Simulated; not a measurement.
# Cd10K4, r2SCAN: a self-consistent calculation at fixed positions

Program: an electronic-structure code (development build), plane waves with its own PAW datasets. The cell is a known structure type with other elements put in, at an estimated volume, with no exact symmetry. It was generated, and needn't be a real material.

## Input

Lengths are in Å, energies in eV and positions fractional. Keys for the starting density, mixing and convergence are left out.

```yaml
crystal:
  lattice:
    - [7.12667426, -0.20093178, -0.05553727]
    - [-0.21051366, 7.68661767, 0.00633663]
    - [-3.25763475, 0.09598168, 6.56130435]
  atoms:
    - { symbol: Cd, position: [0.368764, 0.10895, 0.085921] }
    - { symbol: Cd, position: [0.694791, 0.646662, 0.446435] }
    - { symbol: Cd, position: [0.666037, 0.883411, 0.934051] }
    - { symbol: Cd, position: [0.33875, 0.400655, 0.574238] }
    - { symbol: Cd, position: [0.40318, 0.375736, 0.289523] }
    - { symbol: Cd, position: [0.60318, 0.913038, 0.270047] }
    - { symbol: Cd, position: [0.606472, 0.595388, 0.76033] }
    - { symbol: Cd, position: [0.388804, 0.136797, 0.76992] }
    - { symbol: K, position: [0.148588, 0.829599, 0.423092] }
    - { symbol: K, position: [0.829508, 0.334541, 0.067488] }
    - { symbol: K, position: [0.82379, 0.15919, 0.595199] }
    - { symbol: K, position: [0.19034, 0.631243, 0.950414] }
    - { symbol: Cd, position: [0.99988, 0.995224, 0.992987] }
    - { symbol: Cd, position: [0.017321, 0.517023, 0.522345] }
kpoints:
  mp_grid: { grid: [3, 3, 3], shift: [0.5, 0.0, 0.5] }
magnetization:
  spin_polarized: false
scf:
  occupations: { method: fermi_dirac }
  lower_state_search: "off"
hamiltonian:
  pseudopotentials: { kind: paw }
  xc: r2scan
basis:
  ecutwfc: 500
```

## Result

- Free energy: -88841.7742 eV per cell, -6345.8410 eV per atom (its zero depends on the PAW datasets)
- Energy extrapolated to zero smearing: -88841.6913 eV per cell
- Valence electrons: 236
- k-points at the start of the run: 14
- Spin: not polarised

Electrons near each atom are the smooth valence density's integral over a sphere (radii in Å: Cd 1.40, K 1.40). The spheres may overlap, only waves up to 11 Å⁻¹ are summed, and the values aren't ionic charges.

| Atom | Electrons |
|---|---|
| Cd 1 | 19.38 |
| Cd 2 | 19.17 |
| Cd 3 | 19.11 |
| Cd 4 | 19.50 |
| Cd 5 | 19.05 |
| Cd 6 | 19.24 |
| Cd 7 | 19.12 |
| Cd 8 | 19.06 |
| K 9 | 7.91 |
| K 10 | 7.90 |
| K 11 | 7.92 |
| K 12 | 7.90 |
| Cd 13 | 19.06 |
| Cd 14 | 19.13 |

Long-wave Fourier components of the smooth valence density, as its integral over the cell times exp(-iG·r), in electrons:

| h k l | d, Å | Re | Im |
|---|---|---|---|
| 0 1 0 | 7.678 | 0.15 | -0.58 |
| 0 0 1 | 6.536 | -3.15 | 3.95 |
| 1 0 0 | 6.353 | -44.2 | 2.53 |
| 1 0 -1 | 6.148 | -1.38 | -1.52 |
| 1 -1 0 | 5.017 | 42.2 | -2.77 |
| 0 1 1 | 4.979 | 67.8 | -15.6 |
| 0 1 -1 | 4.974 | 65.9 | 6.92 |
| 1 -1 -1 | 4.917 | -6.18 | -10.4 |
| 1 1 0 | 4.781 | -48.1 | 16.5 |
| 1 1 -1 | 4.689 | -2.81 | -13.3 |
| 0 2 0 | 3.839 | 37.4 | -4.04 |
| 1 0 1 | 3.782 | -2.57 | 5.01 |
| 1 0 -2 | 3.653 | 82.8 | 12.5 |
| 2 0 -1 | 3.557 | 4.26 | 5.15 |

This state isn't known to be the ground state.
